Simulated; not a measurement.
# Tl4Pd2Sr2, r2SCAN +U: a self-consistent calculation at fixed positions

Program: an electronic-structure code (development build), plane waves with its own PAW datasets. The cell is strained, with displaced atoms. It was generated, and needn't be a real material.

## Input

Lengths are in Å, energies in eV and positions fractional. Keys for the starting density, mixing and convergence are left out.

```yaml
crystal:
  lattice:
    - [4.490609, -0.009058, 0.00677]
    - [2.256394, -5.506728, -0.022983]
    - [-0.012268, -0.039034, -8.192493]
  atoms:
    - { symbol: Tl, position: [0.187914, 0.672174, 0.478362] }
    - { symbol: Tl, position: [0.874853, 0.270393, 0.920468] }
    - { symbol: Tl, position: [0.77079, 0.241485, 0.489706] }
    - { symbol: Tl, position: [0.132833, 0.69258, 0.041116] }
    - { symbol: Pd, position: [0.281779, 0.418456, 0.727004] }
    - { symbol: Pd, position: [0.648913, 0.547528, 0.22661] }
    - { symbol: Sr, position: [0.4226, 0.139436, 0.270675] }
    - { symbol: Sr, position: [0.60093, 0.829956, 0.761879] }
kpoints:
  mp_grid: { grid: [4, 3, 3], shift: [0.0, 0.0, 0.5] }
magnetization:
  spin_polarized: false
scf:
  occupations: { method: fermi_dirac }
  lower_state_search: "off"
hamiltonian:
  pseudopotentials: { kind: paw }
  xc: r2scan
  hubbard:
    projectors: all-electron-ortho-atomic
    sites: [{ species: Pd, l: d, u_eff: 3.48 }]
basis:
  ecutwfc: 500
```

## Result

- Free energy: -66916.4505 eV per cell, -8364.5563 eV per atom (its zero depends on the PAW datasets)
- Energy extrapolated to zero smearing: -66916.4097 eV per cell
- Valence electrons: 108
- k-points at the start of the run: 19
- Spin: not polarised

Electrons near each atom are the smooth valence density's integral over a sphere (radii in Å: Tl 1.40, Pd 1.40, Sr 1.40). The spheres may overlap, only waves up to 11 Å⁻¹ are summed, and the values aren't ionic charges.

| Atom | Electrons |
|---|---|
| Tl 1 | 11.48 |
| Tl 2 | 11.34 |
| Tl 3 | 11.51 |
| Tl 4 | 11.38 |
| Pd 5 | 17.49 |
| Pd 6 | 17.44 |
| Sr 7 | 8.14 |
| Sr 8 | 8.05 |

Eigenvalues of the Hubbard occupation matrices (for one spin):

- Pd 5 4d: 0.94 0.95 0.97 0.98 0.98
- Pd 6 4d: 0.93 0.95 0.97 0.98 0.98

Long-wave Fourier components of the smooth valence density, as its integral over the cell times exp(-iG·r), in electrons:

| h k l | d, Å | Re | Im |
|---|---|---|---|
| 0 0 1 | 8.192 | -2.13 | 0.33 |
| 0 1 0 | 5.502 | -29.9 | -4.09 |
| 0 1 1 | 4.588 | 7.02 | 5.42 |
| 0 1 -1 | 4.547 | -8.93 | 3.27 |
| 1 1 0 | 4.164 | 13.6 | 7.16 |
| 1 0 0 | 4.152 | -4.59 | -1.40 |
| 0 0 2 | 4.096 | -8.99 | 1.14 |
| 1 0 -1 | 3.713 | -6.98 | -3.94 |
| 1 1 1 | 3.713 | -18.9 | -16.9 |
| 1 1 -1 | 3.711 | 11.0 | -0.30 |
| 1 0 1 | 3.694 | 18.9 | 9.31 |
| 0 1 2 | 3.301 | 19.4 | 10.3 |
| 0 1 -2 | 3.271 | 1.95 | -4.61 |
| 1 0 -2 | 2.925 | 32.1 | -3.44 |

This state isn't known to be the ground state.
